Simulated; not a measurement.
# Br4Cd2, a composed functional +U: a self-consistent calculation at fixed positions

Program: an electronic-structure code (development build), plane waves with its own PAW datasets. The cell is strained, with displaced atoms. It was generated, and needn't be a real material.

## Input

Lengths are in Å, energies in eV and positions fractional. Keys for the starting density, mixing and convergence are left out.

```yaml
crystal:
  lattice:
    - [1.953772, 3.524201, -0.045621]
    - [-1.901236, 3.493869, -0.042886]
    - [-0.008622, -0.161069, 12.302774]
  atoms:
    - { symbol: Br, position: [0.435774, 0.220053, 0.007579] }
    - { symbol: Br, position: [0.597663, 0.727485, 0.495516] }
    - { symbol: Cd, position: [0.3239, 0.313801, 0.37047] }
    - { symbol: Cd, position: [0.560519, 0.603387, 0.870017] }
    - { symbol: Br, position: [0.029752, 0.992222, 0.24621] }
    - { symbol: Br, position: [0.062671, 0.867888, 0.714056] }
kpoints:
  mp_grid: { grid: [5, 5, 2], shift: [0.0, 0.5, 0.0] }
magnetization:
  spin_polarized: false
scf:
  occupations: { method: fermi_dirac }
  lower_state_search: "off"
hamiltonian:
  pseudopotentials: { kind: paw }
  xc: { exchange: { b88: 0.19, slater: 0.81 }, correlation: lda }
  hubbard:
    projectors: all-electron-ortho-atomic
    sites: [{ species: Cd, l: d, u_eff: 6.06 }]
basis:
  ecutwfc: 420
```

## Result

- Free energy: -27202.0491 eV per cell, -4533.6749 eV per atom (its zero depends on the PAW datasets)
- Energy extrapolated to zero smearing: -27202.0491 eV per cell
- Valence electrons: 68
- k-points at the start of the run: 26
- Spin: not polarised

Electrons near each atom are the smooth valence density's integral over a sphere (radii in Å: Br 1.40, Cd 1.40). The spheres may overlap, only waves up to 11 Å⁻¹ are summed, and the values aren't ionic charges.

| Atom | Electrons |
|---|---|
| Br 1 | 6.06 |
| Br 2 | 6.11 |
| Cd 3 | 18.70 |
| Cd 4 | 18.64 |
| Br 5 | 6.09 |
| Br 6 | 6.03 |

Eigenvalues of the Hubbard occupation matrices (for one spin):

- Cd 3 4d: 1.00 1.00 1.00 1.00 1.00
- Cd 4 4d: 1.00 1.00 1.00 1.00 1.00

Long-wave Fourier components of the smooth valence density, as its integral over the cell times exp(-iG·r), in electrons:

| h k l | d, Å | Re | Im |
|---|---|---|---|
| 0 0 1 | 12.300 | -1.39 | -0.62 |
| 0 0 2 | 6.150 | -1.63 | 32.6 |
| 0 0 3 | 4.100 | 2.37 | -0.24 |
| 1 1 0 | 3.508 | 1.28 | -0.60 |
| 1 0 0 | 3.400 | -19.3 | -8.96 |
| 1 1 -1 | 3.396 | -4.54 | -22.3 |
| 0 1 0 | 3.357 | -11.1 | -1.80 |
| 1 1 1 | 3.351 | 25.6 | 1.59 |
| 1 0 -1 | 3.289 | 6.81 | 14.4 |
| 1 0 1 | 3.266 | -17.9 | 4.35 |
| 0 1 -1 | 3.248 | 14.6 | 13.1 |
| 0 1 1 | 3.229 | -21.0 | 2.49 |
| 1 1 -2 | 3.081 | -10.6 | 2.26 |
| 0 0 4 | 3.075 | -16.3 | -0.79 |

This state isn't known to be the ground state.
